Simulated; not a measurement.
# Cs3Cl6Y, PBE with spin-orbit coupling: a self-consistent calculation at fixed positions

Program: an electronic-structure code (development build), plane waves with its own PAW datasets. The cell is a known structure type with other elements put in, at an estimated volume. It was generated, and needn't be a real material.

## Input

Lengths are in Å, energies in eV and positions fractional. Keys for the starting density, mixing and convergence are left out.

```yaml
crystal:
  lattice:
    - [0.0, 5.60483, 5.60483]
    - [5.60483, 0.0, 5.60483]
    - [5.60483, 5.60483, 0.0]
  atoms:
    - { symbol: Cs, position: [0.25, 0.25, 0.25] }
    - { symbol: Cs, position: [0.75, 0.75, 0.75] }
    - { symbol: Cs, position: [0.5, 0.5, 0.5] }
    - { symbol: Cl, position: [0.238, 0.762, 0.762] }
    - { symbol: Cl, position: [0.762, 0.238, 0.762] }
    - { symbol: Cl, position: [0.762, 0.238, 0.238] }
    - { symbol: Cl, position: [0.238, 0.762, 0.238] }
    - { symbol: Cl, position: [0.762, 0.762, 0.238] }
    - { symbol: Cl, position: [0.238, 0.238, 0.762] }
    - { symbol: "Y", position: [0.0, 0.0, 0.0] }
kpoints:
  mp_grid: { grid: [3, 3, 3], shift: [0.0, 0.0, 0.0] }
magnetization:
  noncollinear: true
  spin_orbit: true
scf:
  occupations: { method: fermi_dirac }
hamiltonian:
  pseudopotentials: { kind: paw_fr }
  xc: pbe
basis:
  ecutwfc: 420
```

## Result

- Free energy: -27371.9818 eV per cell, -2737.1982 eV per atom (its zero depends on the PAW datasets)
- Energy extrapolated to zero smearing: -27371.9818 eV per cell
- Valence electrons: 80
- k-points at the start of the run: 4
- Spin: spinor wavefunctions, with every site's spin moment under 0.01 μB

Electrons near each atom are the smooth valence density's integral over a sphere (radii in Å: Cs 1.40, Cl 1.28, Y 1.40). The spheres may overlap, only waves up to 11 Å⁻¹ are summed, and the values aren't ionic charges.

| Atom | Electrons |
|---|---|
| Cs 1 | 6.67 |
| Cs 2 | 6.67 |
| Cs 3 | 6.83 |
| Cl 4 | 6.25 |
| Cl 5 | 6.25 |
| Cl 6 | 6.25 |
| Cl 7 | 6.25 |
| Cl 8 | 6.25 |
| Cl 9 | 6.25 |
| Y 10 | 8.78 |

Long-wave Fourier components of the smooth valence density, as its integral over the cell times exp(-iG·r), in electrons:

| h k l | d, Å | Re | Im |
|---|---|---|---|
| 0 1 0 | 6.472 | 4.74 | 0.00 |
| 1 0 0 | 6.472 | 4.74 | 0.00 |
| 1 1 1 | 6.472 | 4.74 | 0.00 |
| 0 0 1 | 6.472 | 4.74 | 0.00 |
| 0 1 1 | 5.605 | 14.1 | 0.00 |
| 1 0 1 | 5.605 | 14.1 | 0.00 |
| 1 1 0 | 5.605 | 14.1 | 0.00 |
| 1 1 2 | 3.963 | 11.2 | 0.00 |
| 1 2 1 | 3.963 | 11.2 | 0.00 |
| 1 -1 0 | 3.963 | 11.2 | 0.00 |
| 2 1 1 | 3.963 | 11.2 | 0.00 |
| 0 1 -1 | 3.963 | 11.2 | 0.00 |
| 1 0 -1 | 3.963 | 11.2 | 0.00 |
| 1 2 2 | 3.380 | 1.47 | 0.00 |

This state isn't known to be the ground state.
